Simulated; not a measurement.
# ScO6H6, a composed functional: a self-consistent calculation at fixed positions

Program: an electronic-structure code (development build), plane waves with its own PAW datasets. The system is an isolated atom, molecule or cluster in a periodic box.

## Input

Lengths are in Å, energies in eV and positions fractional. Keys for the starting density, mixing and convergence are left out.

```yaml
crystal:
  lattice:
    - [14.673624, 0.0, 0.0]
    - [0.0, 14.401174, 0.0]
    - [0.0, 0.0, 15.113574]
  atoms:
    - { symbol: Sc, position: [0.509072934, 0.478525526, 0.470891734] }
    - { symbol: O, position: [0.413485345, 0.355103023, 0.496527011] }
    - { symbol: H, position: [0.337055566, 0.377218583, 0.510199517] }
    - { symbol: O, position: [0.554825728, 0.458871169, 0.612846033] }
    - { symbol: H, position: [0.520302296, 0.493353812, 0.67275599] }
    - { symbol: O, position: [0.603431979, 0.595423904, 0.446661498] }
    - { symbol: H, position: [0.584453429, 0.65656782, 0.475646305] }
    - { symbol: O, position: [0.4687034, 0.496770174, 0.331888495] }
    - { symbol: H, position: [0.408262306, 0.528877785, 0.32724401] }
    - { symbol: O, position: [0.396031844, 0.575308058, 0.528144893] }
    - { symbol: H, position: [0.393013365, 0.591422328, 0.579567818] }
    - { symbol: O, position: [0.617736201, 0.376032364, 0.423783355] }
    - { symbol: H, position: [0.662944434, 0.34343218, 0.475189828] }
kpoints:
  mp_grid: { grid: [1, 1, 1], shift: [0.0, 0.0, 0.0] }
magnetization:
  spin_polarized: true
scf:
  occupations: { method: cold, width: 0.0375 }
hamiltonian:
  pseudopotentials: { kind: paw }
  xc: { exchange: r2scan, correlation: pbe }
basis:
  ecutwfc: 500
```

## Result

- Free energy: -5639.8980 eV per cell, -433.8383 eV per atom (its zero depends on the PAW datasets)
- Energy extrapolated to zero smearing: -5639.8986 eV per cell
- Valence electrons: 53
- k-points at the start of the run: 1
- Spin: collinear
- Total spin moment of the cell: about 3.0 μB

Electrons near each atom are the smooth valence density's integral over a sphere (radii in Å: Sc 1.40, O 0.95, H 0.66). The spheres may overlap, only waves up to 11 Å⁻¹ are summed, and the values aren't ionic charges. The spin moments are the program's own, from other spheres that don't overlap.

| Atom | Electrons | Spin moment, μB |
|---|---|---|
| Sc 1 | 9.33 | -0.07 |
| O 2 | 5.47 | 0.34 |
| H 3 | 0.65 | -0.01 |
| O 4 | 5.54 | 0.25 |
| H 5 | 0.70 | -0.01 |
| O 6 | 5.63 | 0.21 |
| H 7 | 0.92 | -0.01 |
| O 8 | 5.68 | 0.17 |
| H 9 | 0.97 | 0.00 |
| O 10 | 5.88 | 0.09 |
| H 11 | 1.57 | 0.00 |
| O 12 | 5.53 | 0.27 |
| H 13 | 0.73 | -0.01 |

Long-wave Fourier components of the smooth valence density, as its integral over the cell times exp(-iG·r), in electrons:

| h k l | d, Å | Re | Im |
|---|---|---|---|
| 0 0 1 | 15.114 | -45.2 | -6.99 |
| 1 0 0 | 14.674 | -45.3 | 1.98 |
| 0 1 0 | 14.401 | -44.7 | -5.94 |
| 1 0 1 | 10.528 | 39.7 | 4.38 |
| 1 0 -1 | 10.528 | 36.8 | -7.57 |
| 0 1 1 | 10.426 | 36.8 | 11.0 |
| 0 1 -1 | 10.426 | 38.2 | -0.64 |
| 1 1 0 | 10.278 | 39.5 | 3.40 |
| 1 -1 0 | 10.278 | 38.1 | -6.41 |
| 1 1 1 | 8.499 | -32.7 | -8.02 |
| 1 1 -1 | 8.499 | -32.4 | 2.10 |
| 1 -1 1 | 8.499 | -32.8 | 0.40 |
| 1 -1 -1 | 8.499 | -31.1 | 10.8 |
| 0 0 2 | 7.557 | 27.9 | 8.98 |

This state isn't known to be the ground state.
